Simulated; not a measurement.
# Cs2Cd2Cl6, PBE: a self-consistent calculation at fixed positions

Program: an electronic-structure code (development build), plane waves with its own PAW datasets. The cell is a known structure type with other elements put in, then strained and with its atoms displaced. It was generated, and needn't be a real material.

## Input

Lengths are in Å, energies in eV and positions fractional. Keys for the starting density, mixing and convergence are left out.

```yaml
crystal:
  lattice:
    - [3.68507, 6.377586, 0.009607]
    - [-3.711939, 6.393099, 0.015126]
    - [-0.004815, 0.012458, 6.490648]
  atoms:
    - { symbol: Cs, position: [0.346181, 0.298984, 0.617054] }
    - { symbol: Cs, position: [0.686066, 0.668775, 0.149285] }
    - { symbol: Cd, position: [0.001251, 0.993284, 0.370324] }
    - { symbol: Cd, position: [0.000997, 0.006947, 0.859548] }
    - { symbol: Cl, position: [0.330469, 0.829407, 0.623744] }
    - { symbol: Cl, position: [0.158131, 0.185723, 0.14919] }
    - { symbol: Cl, position: [0.85378, 0.301573, 0.645416] }
    - { symbol: Cl, position: [0.653974, 0.176606, 0.125383] }
    - { symbol: Cl, position: [0.833581, 0.843511, 0.627387] }
    - { symbol: Cl, position: [0.167545, 0.646599, 0.141998] }
kpoints:
  mp_grid: { grid: [3, 3, 3], shift: [0.5, 0.0, 0.5] }
magnetization:
  spin_polarized: false
scf:
  occupations: { method: fermi_dirac }
  lower_state_search: "off"
hamiltonian:
  pseudopotentials: { kind: paw }
  xc: pbe
basis:
  ecutwfc: 420
```

## Result

- Free energy: -34341.9390 eV per cell, -3434.1939 eV per atom (its zero depends on the PAW datasets)
- Energy extrapolated to zero smearing: -34341.9390 eV per cell
- Valence electrons: 100
- k-points at the start of the run: 14
- Spin: not polarised

Electrons near each atom are the smooth valence density's integral over a sphere (radii in Å: Cs 1.40, Cd 1.40, Cl 1.28). The spheres may overlap, only waves up to 11 Å⁻¹ are summed, and the values aren't ionic charges.

| Atom | Electrons |
|---|---|
| Cs 1 | 6.68 |
| Cs 2 | 6.68 |
| Cd 3 | 18.59 |
| Cd 4 | 18.66 |
| Cl 5 | 6.21 |
| Cl 6 | 6.19 |
| Cl 7 | 6.28 |
| Cl 8 | 6.18 |
| Cl 9 | 6.22 |
| Cl 10 | 6.18 |

Long-wave Fourier components of the smooth valence density, as its integral over the cell times exp(-iG·r), in electrons:

| h k l | d, Å | Re | Im |
|---|---|---|---|
| 0 0 1 | 6.491 | -2.48 | -0.68 |
| 0 1 0 | 6.412 | 36.3 | -2.14 |
| 1 0 0 | 6.389 | 36.1 | -0.23 |
| 1 1 0 | 6.385 | 33.5 | 0.92 |
| 0 1 1 | 4.569 | -1.33 | 2.17 |
| 1 1 1 | 4.561 | 0.34 | 2.47 |
| 1 0 1 | 4.555 | -1.07 | 2.11 |
| 0 1 -1 | 4.554 | -4.92 | -4.72 |
| 1 0 -1 | 4.552 | -0.06 | 0.57 |
| 1 1 -1 | 4.543 | -2.68 | -3.03 |
| 1 -1 0 | 3.699 | 29.5 | 0.62 |
| 1 2 0 | 3.696 | 29.5 | -0.23 |
| 2 1 0 | 3.683 | 29.3 | -1.38 |
| 0 0 2 | 3.245 | -7.37 | -2.15 |

This state isn't known to be the ground state.
